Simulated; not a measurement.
# F6SnFe, PBE with spin-orbit coupling: a self-consistent calculation at fixed positions

Program: an electronic-structure code (development build), plane waves with its own PAW datasets. The cell is a known structure type with other elements put in, at an estimated volume. It was generated, and needn't be a real material.

## Input

Lengths are in Å, energies in eV and positions fractional. Keys for the starting density, mixing and convergence are left out.

```yaml
crystal:
  lattice:
    - [2.962277, 1.483567, 4.205164]
    - [-2.230349, 4.506836, 0.0]
    - [-2.458282, 1.483567, 4.205164]
  atoms:
    - { symbol: F, position: [0.748, 0.247, 0.123] }
    - { symbol: F, position: [0.252, 0.753, 0.877] }
    - { symbol: F, position: [0.737, 0.61, 0.529] }
    - { symbol: F, position: [0.263, 0.39, 0.471] }
    - { symbol: Sn, position: [0.5, 0.5, 0.0] }
    - { symbol: Fe, position: [0.0, 0.0, 0.0], spin: 4, spin_axis: [-0.48278, 0.29136, 0.82585] }
    - { symbol: F, position: [0.25, 0.133, 0.114] }
    - { symbol: F, position: [0.75, 0.867, 0.886] }
kpoints:
  mp_grid: { grid: [4, 4, 5], shift: [0.5, 0.5, 0.0] }
magnetization:
  noncollinear: true
  spin_orbit: true
scf:
  occupations: { method: fermi_dirac }
hamiltonian:
  pseudopotentials: { kind: paw_fr }
  xc: pbe
basis:
  ecutwfc: 420
```

## Result

- Free energy: -15357.9259 eV per cell, -1919.7407 eV per atom (its zero depends on the PAW datasets)
- Energy extrapolated to zero smearing: -15357.8709 eV per cell
- Valence electrons: 72
- k-points at the start of the run: 40
- Spin: spinor wavefunctions
- Total spin moment of the cell: about (2.8, 1.1, 2.6) μB

Electrons near each atom are the smooth valence density's integral over a sphere (radii in Å: F 0.96, Sn 1.40, Fe 1.40). The spheres may overlap, only waves up to 11 Å⁻¹ are summed, and the values aren't ionic charges. The spin moments are the program's own, under a smooth weight round each atom that overlaps its neighbours', so an atom can show some of a neighbour's spin and they needn't add up to the total.

| Atom | Electrons | Spin moment (x, y, z), μB |
|---|---|---|
| F 1 | 6.79 | 0.16, 0.06, 0.15 |
| F 2 | 6.79 | 0.16, 0.06, 0.15 |
| F 3 | 6.77 | 0.08, 0.03, 0.07 |
| F 4 | 6.77 | 0.08, 0.03, 0.07 |
| Sn 5 | 13.29 | 0.02, 0.01, 0.02 |
| Fe 6 | 15.93 | 2.45, 0.92, 2.25 |
| F 7 | 6.79 | 0.17, 0.06, 0.15 |
| F 8 | 6.79 | 0.17, 0.06, 0.15 |

Long-wave Fourier components of the smooth valence density, as its integral over the cell times exp(-iG·r), in electrons:

| h k l | d, Å | Re | Im |
|---|---|---|---|
| 1 0 0 | 4.560 | 1.79 | 0.00 |
| 0 1 0 | 4.250 | 2.00 | 0.00 |
| 1 0 1 | 4.205 | 2.21 | 0.00 |
| 0 1 1 | 4.148 | 2.77 | 0.00 |
| 0 0 1 | 3.816 | 27.8 | 0.00 |
| 1 1 1 | 3.659 | 26.9 | 0.00 |
| 1 -1 0 | 3.657 | 26.8 | 0.00 |
| 1 1 0 | 2.751 | 15.0 | 0.00 |
| 1 -1 -1 | 2.694 | 12.4 | 0.00 |
| 2 0 1 | 2.667 | 12.9 | 0.00 |
| 1 -1 1 | 2.589 | 5.98 | 0.00 |
| 1 1 2 | 2.543 | 2.03 | 0.00 |
| 0 2 1 | 2.513 | 2.57 | 0.00 |
| 1 0 -1 | 2.377 | 5.27 | 0.00 |

This state isn't known to be the ground state.
